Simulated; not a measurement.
# YPb3, r2SCAN: a self-consistent calculation at fixed positions

Program: an electronic-structure code (development build), plane waves with its own PAW datasets. The cell is disordered. It was generated, and needn't be a real material.

## Input

Lengths are in Å, energies in eV and positions fractional. Keys for the starting density, mixing and convergence are left out.

```yaml
crystal:
  lattice:
    - [4.782664, -0.154603, -0.28433]
    - [-0.254387, 5.065605, 0.207593]
    - [-0.218528, -0.195726, 4.860155]
  atoms:
    - { symbol: "Y", position: [0.325576, 0.798521, 0.090023] }
    - { symbol: Pb, position: [0.325494, 0.224243, 0.588703] }
    - { symbol: Pb, position: [0.753167, 0.687374, 0.633594] }
    - { symbol: Pb, position: [0.842711, 0.32364, 0.176679] }
kpoints:
  mp_grid: { grid: [4, 4, 4], shift: [0.0, 0.5, 0.5] }
magnetization:
  spin_polarized: false
scf:
  occupations: { method: gaussian, width: 0.0352 }
  lower_state_search: "off"
hamiltonian:
  pseudopotentials: { kind: paw }
  xc: r2scan
basis:
  ecutwfc: 500
```

## Result

- Free energy: -39623.0540 eV per cell, -9905.7635 eV per atom (its zero depends on the PAW datasets)
- Energy extrapolated to zero smearing: -39623.0527 eV per cell
- Valence electrons: 53
- k-points at the start of the run: 32
- Spin: not polarised

Electrons near each atom are the smooth valence density's integral over a sphere (radii in Å: Y 1.40, Pb 1.40). The spheres may overlap, only waves up to 11 Å⁻¹ are summed, and the values aren't ionic charges.

| Atom | Electrons |
|---|---|
| Y 1 | 8.76 |
| Pb 2 | 12.12 |
| Pb 3 | 12.15 |
| Pb 4 | 12.12 |

Long-wave Fourier components of the smooth valence density, as its integral over the cell times exp(-iG·r), in electrons:

| h k l | d, Å | Re | Im |
|---|---|---|---|
| 0 1 0 | 5.058 | -4.89 | -2.87 |
| 0 0 1 | 4.843 | -4.92 | -0.08 |
| 1 0 0 | 4.751 | -2.33 | 3.22 |
| 1 -1 0 | 3.619 | 0.31 | -6.75 |
| 1 0 -1 | 3.581 | 1.82 | 4.24 |
| 0 1 -1 | 3.508 | 6.19 | 2.52 |
| 0 1 1 | 3.488 | -4.49 | 4.04 |
| 1 1 0 | 3.325 | -7.47 | -11.6 |
| 1 0 1 | 3.230 | 4.08 | -4.86 |
| 1 -1 -1 | 3.008 | -23.3 | -10.8 |
| 1 1 -1 | 2.844 | 21.1 | 7.75 |
| 1 -1 1 | 2.801 | -10.6 | 22.8 |
| 1 1 1 | 2.649 | 7.35 | -17.5 |
| 0 2 0 | 2.529 | -17.2 | 0.94 |

This state isn't known to be the ground state.
